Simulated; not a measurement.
# P2Tl2O8, a composed functional: a self-consistent calculation at fixed positions

Program: an electronic-structure code (development build), plane waves with its own PAW datasets. The cell is strained, with displaced atoms. It was generated, and needn't be a real material.

## Input

Lengths are in Å, energies in eV and positions fractional. Keys for the starting density, mixing and convergence are left out.

```yaml
crystal:
  lattice:
    - [2.68522, 3.969103, 0.00144]
    - [2.692095, -3.973734, -0.010906]
    - [0.012407, -0.010899, -7.016599]
  atoms:
    - { symbol: P, position: [0.36838, 0.661586, 0.742796] }
    - { symbol: P, position: [0.664915, 0.360818, 0.262707] }
    - { symbol: Tl, position: [0.991367, 0.998541, 0.002753] }
    - { symbol: Tl, position: [0.005936, 0.999245, 0.490707] }
    - { symbol: O, position: [0.736597, 0.765018, 0.748495] }
    - { symbol: O, position: [0.284302, 0.229763, 0.251644] }
    - { symbol: O, position: [0.755129, 0.708325, 0.237969] }
    - { symbol: O, position: [0.211176, 0.295512, 0.750737] }
    - { symbol: O, position: [0.245436, 0.744256, 0.930571] }
    - { symbol: O, position: [0.731062, 0.232528, 0.442992] }
    - { symbol: O, position: [0.739687, 0.232797, 0.060548] }
    - { symbol: O, position: [0.260543, 0.756945, 0.567184] }
kpoints:
  mp_grid: { grid: [4, 4, 3], shift: [0.5, 0.0, 0.0] }
magnetization:
  spin_polarized: false
scf:
  occupations: { method: fermi_dirac }
  lower_state_search: "off"
hamiltonian:
  pseudopotentials: { kind: paw }
  xc:
    exchange: { pbe: { weight: 1.0, kappa: 0.968, mu: 0.1948 } }
    correlation: pbesol
basis:
  ecutwfc: 420
```

## Result

- Free energy: -28890.4499 eV per cell, -2407.5375 eV per atom (its zero depends on the PAW datasets)
- Energy extrapolated to zero smearing: -28890.4499 eV per cell
- Valence electrons: 84
- k-points at the start of the run: 24
- Spin: not polarised

Electrons near each atom are the smooth valence density's integral over a sphere (radii in Å: P 1.39, Tl 1.40, O 0.95). The spheres may overlap, only waves up to 11 Å⁻¹ are summed, and the values aren't ionic charges.

| Atom | Electrons |
|---|---|
| P 1 | 9.09 |
| P 2 | 8.70 |
| Tl 3 | 11.55 |
| Tl 4 | 11.48 |
| O 5 | 5.80 |
| O 6 | 5.78 |
| O 7 | 5.87 |
| O 8 | 5.81 |
| O 9 | 5.88 |
| O 10 | 5.96 |
| O 11 | 5.83 |
| O 12 | 6.00 |

Long-wave Fourier components of the smooth valence density, as its integral over the cell times exp(-iG·r), in electrons:

| h k l | d, Å | Re | Im |
|---|---|---|---|
| 0 0 1 | 7.016 | -0.13 | -0.12 |
| 0 1 0 | 4.456 | 14.8 | 0.43 |
| 1 0 0 | 4.449 | 13.9 | 0.59 |
| 1 -1 0 | 3.971 | 14.3 | 0.72 |
| 0 1 1 | 3.770 | -12.0 | -0.66 |
| 1 0 1 | 3.760 | 12.2 | 2.04 |
| 1 0 -1 | 3.756 | -10.4 | 0.05 |
| 0 1 -1 | 3.754 | 11.4 | 1.54 |
| 0 0 2 | 3.508 | 5.83 | 0.02 |
| 1 -1 -1 | 3.461 | 10.4 | 2.09 |
| 1 -1 1 | 3.452 | -9.59 | -0.45 |
| 0 1 2 | 2.763 | 16.9 | -0.32 |
| 1 0 2 | 2.756 | 14.2 | 1.12 |
| 1 0 -2 | 2.753 | 12.5 | -0.12 |

This state isn't known to be the ground state.
